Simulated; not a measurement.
# CsP3Zn4, r2SCAN: a self-consistent calculation at fixed positions

Program: an electronic-structure code (development build), plane waves with its own PAW datasets. The cell is a slab in vacuum. It was generated, and needn't be a real material.

## Input

Lengths are in Å, energies in eV and positions fractional. Keys for the starting density, mixing and convergence are left out.

```yaml
crystal:
  lattice:
    - [10.272497, 0.0, 0.0]
    - [-0.145054, -5.793023, 0.0]
    - [0.0, 0.0, 18.51823328]
  atoms:
    - { symbol: Cs, position: [0.489143, 0.365562, 0.53611037] }
    - { symbol: P, position: [0.262301, 0.884647, 0.53373273] }
    - { symbol: P, position: [0.71342, 0.902891, 0.53538347] }
    - { symbol: P, position: [0.001499, 0.353262, 0.54099293] }
    - { symbol: Zn, position: [0.158498, 0.629019, 0.45989142] }
    - { symbol: Zn, position: [0.154115, 0.123643, 0.46393297] }
    - { symbol: Zn, position: [0.843058, 0.619982, 0.45900707] }
    - { symbol: Zn, position: [0.845055, 0.082613, 0.46112522] }
kpoints:
  mp_grid: { grid: [2, 3, 1], shift: [0.0, 0.5, 0.0] }
magnetization:
  spin_polarized: false
scf:
  occupations: { method: fermi_dirac }
  lower_state_search: "off"
hamiltonian:
  pseudopotentials: { kind: paw }
  xc: r2scan
efield:
  axis: 3
  dipole_correction: true
  amplitude: -0.031
basis:
  ecutwfc: 500
```

## Result

- Free energy: -21261.4434 eV per cell, -2657.6804 eV per atom (its zero depends on the PAW datasets)
- Energy extrapolated to zero smearing: -21261.3918 eV per cell
- Valence electrons: 72
- k-points at the start of the run: 4
- Spin: not polarised

Electrons near each atom are the smooth valence density's integral over a sphere (radii in Å: Cs 1.40, P 1.39, Zn 1.40). The spheres may overlap, only waves up to 11 Å⁻¹ are summed, and the values aren't ionic charges.

| Atom | Electrons |
|---|---|
| Cs 1 | 6.68 |
| P 2 | 4.38 |
| P 3 | 4.30 |
| P 4 | 4.09 |
| Zn 5 | 11.10 |
| Zn 6 | 11.22 |
| Zn 7 | 10.94 |
| Zn 8 | 11.24 |

Long-wave Fourier components of the smooth valence density, as its integral over the cell times exp(-iG·r), in electrons:

| h k l | d, Å | Re | Im |
|---|---|---|---|
| 0 0 1 | 18.518 | -68.7 | -6.12 |
| 1 0 0 | 10.269 | 20.9 | -0.70 |
| 0 0 2 | 9.259 | 59.7 | 11.9 |
| 1 0 1 | 8.981 | -19.8 | -6.13 |
| 1 0 -1 | 8.981 | -20.4 | 7.60 |
| 1 0 2 | 6.877 | 17.2 | 12.1 |
| 1 0 -2 | 6.877 | 18.3 | -13.7 |
| 0 0 3 | 6.173 | -46.8 | -17.0 |
| 0 1 0 | 5.793 | 1.56 | -0.51 |
| 0 1 1 | 5.529 | -0.04 | 0.17 |
| 0 1 -1 | 5.529 | -3.13 | 0.86 |
| 1 0 3 | 5.290 | -13.5 | -16.5 |
| 1 0 -3 | 5.290 | -14.9 | 18.3 |
| 2 0 0 | 5.135 | -13.3 | -0.26 |

This state isn't known to be the ground state.
